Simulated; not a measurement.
# N4F2Li2, PBE0: a self-consistent calculation at fixed positions

Program: an electronic-structure code (development build), plane waves with its own PAW datasets. The cell is a known structure type with other elements put in, at an estimated volume. It was generated, and needn't be a real material.

## Input

Lengths are in Å, energies in eV and positions fractional. Keys for the starting density, mixing and convergence are left out.

```yaml
crystal:
  lattice:
    - [0.0, 4.277525, 0.0]
    - [4.277525, 0.0, 0.0]
    - [2.138763, 2.138763, -3.327587]
  atoms:
    - { symbol: "N", position: [0.375, 0.2949, 0.75] }
    - { symbol: "N", position: [0.7051, 0.125, 0.25] }
    - { symbol: "N", position: [0.875, 0.9551, 0.75] }
    - { symbol: "N", position: [0.0449, 0.625, 0.25] }
    - { symbol: F, position: [0.0, 0.0, 0.0] }
    - { symbol: F, position: [0.75, 0.25, 0.5] }
    - { symbol: Li, position: [0.5, 0.5, 0.0] }
    - { symbol: Li, position: [0.25, 0.75, 0.5] }
kpoints:
  mp_grid: { grid: [3, 3, 3], shift: [0, 0, 0] }
magnetization:
  spin_polarized: false
scf:
  occupations: { method: fermi_dirac, width: 0.0337 }
hamiltonian:
  pseudopotentials: { kind: paw }
  xc: pbe0
basis:
  ecutwfc: 420
```

## Result

The hybrid ran on the mesh above. Its free energy and density were then corrected to a 5×5×5 mesh, by adding the change that a PBE run showed between the two meshes.

- Free energy: -3529.3227 eV per cell, -441.1653 eV per atom (its zero depends on the PAW datasets)
- Valence electrons: 40
- k-points at the start of the run: 6
- Spin: not polarised

Electrons near each atom are the smooth valence density's integral over a sphere (radii in Å: N 1.02, F 0.96, Li 1.40). The spheres may overlap, only waves up to 11 Å⁻¹ are summed, and the values aren't ionic charges.

| Atom | Electrons |
|---|---|
| N 1 | 4.88 |
| N 2 | 4.88 |
| N 3 | 4.88 |
| N 4 | 4.88 |
| F 5 | 6.99 |
| F 6 | 6.99 |
| Li 7 | 3.94 |
| Li 8 | 3.94 |

Long-wave Fourier components of the smooth valence density, as its integral over the cell times exp(-iG·r), in electrons:

| h k l | d, Å | Re | Im |
|---|---|---|---|
| 0 1 1 | 3.598 | 5.85 | 5.85 |
| 1 0 1 | 3.598 | 5.85 | -5.85 |
| 0 1 0 | 3.598 | 5.85 | -5.85 |
| 1 0 0 | 3.598 | 5.85 | 5.85 |
| 1 1 0 | 2.238 | 11.4 | 8.51 |
| 1 1 2 | 2.238 | 11.4 | -8.51 |
| 1 -1 1 | 2.238 | 11.4 | 8.51 |
| 1 -1 -1 | 2.238 | 11.4 | -8.51 |
| 0 2 1 | 2.139 | 4.20 | 0.00 |
| 2 0 1 | 2.139 | 4.20 | 0.00 |
| 0 1 2 | 1.969 | 0.73 | -0.73 |
| 1 0 2 | 1.969 | 0.73 | 0.73 |
| 0 1 -1 | 1.969 | 0.73 | 0.73 |
| 1 0 -1 | 1.969 | 0.73 | -0.73 |

This state isn't known to be the ground state.
